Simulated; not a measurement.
# LaBi2O4I, PBE: a self-consistent calculation at fixed positions

Program: an electronic-structure code (development build), plane waves with its own PAW datasets. The cell matches entry 1526533 of the Crystallography Open Database, at 0.990 times its volume per atom.

## Input

Lengths are in Å, energies in eV and positions fractional. Keys for the starting density, mixing and convergence are left out.

```yaml
crystal:
  lattice:
    - [3.987552, 0.0, 0.0]
    - [0.0, 3.987552, 0.0]
    - [0.0, 0.0, 9.623543]
  atoms:
    - { symbol: La, position: [0.0, 0.0, 0.0] }
    - { symbol: Bi, position: [0.5, 0.5, 0.7344] }
    - { symbol: Bi, position: [0.5, 0.5, 0.2656] }
    - { symbol: O, position: [0.5, 0.0, 0.847] }
    - { symbol: O, position: [0.0, 0.5, 0.847] }
    - { symbol: O, position: [0.5, 0.0, 0.153] }
    - { symbol: O, position: [0.0, 0.5, 0.153] }
    - { symbol: I, position: [0.0, 0.0, 0.5] }
kpoints:
  mp_grid: { grid: [5, 5, 2], shift: [0.5, 0.5, 0.0] }
magnetization:
  spin_polarized: false
scf:
  occupations: { method: fermi_dirac }
  lower_state_search: "off"
hamiltonian:
  pseudopotentials: { kind: paw }
  xc: pbe
basis:
  ecutwfc: 420
```

## Result

- Free energy: -40830.9399 eV per cell, -5103.8675 eV per atom (its zero depends on the PAW datasets)
- Energy extrapolated to zero smearing: -40830.9399 eV per cell
- Valence electrons: 82
- k-points at the start of the run: 12
- Spin: not polarised

Electrons near each atom are the smooth valence density's integral over a sphere (radii in Å: La 1.40, Bi 1.40, O 0.95, I 1.40). The spheres may overlap, only waves up to 11 Å⁻¹ are summed, and the values aren't ionic charges.

| Atom | Electrons |
|---|---|
| La 1 | 8.29 |
| Bi 2 | 12.68 |
| Bi 3 | 12.68 |
| O 4 | 5.67 |
| O 5 | 5.67 |
| O 6 | 5.67 |
| O 7 | 5.67 |
| I 8 | 15.12 |

Long-wave Fourier components of the smooth valence density, as its integral over the cell times exp(-iG·r), in electrons:

| h k l | d, Å | Re | Im |
|---|---|---|---|
| 0 0 1 | 9.623 | 4.47 | 0.00 |
| 0 0 2 | 4.812 | -8.71 | 0.00 |
| 0 1 0 | 3.988 | -1.38 | 0.00 |
| 1 0 0 | 3.988 | -1.38 | 0.00 |
| 0 1 1 | 3.684 | -4.37 | 0.00 |
| 0 1 -1 | 3.684 | -4.37 | 0.00 |
| 1 0 1 | 3.684 | -4.37 | 0.00 |
| 1 0 -1 | 3.684 | -4.37 | 0.00 |
| 0 0 3 | 3.208 | -19.5 | 0.00 |
| 0 1 2 | 3.070 | 30.3 | 0.00 |
| 0 1 -2 | 3.070 | 30.3 | 0.00 |
| 1 0 2 | 3.070 | 30.3 | 0.00 |
| 1 0 -2 | 3.070 | 30.3 | 0.00 |
| 1 1 0 | 2.820 | 10.4 | 0.00 |

This state isn't known to be the ground state.
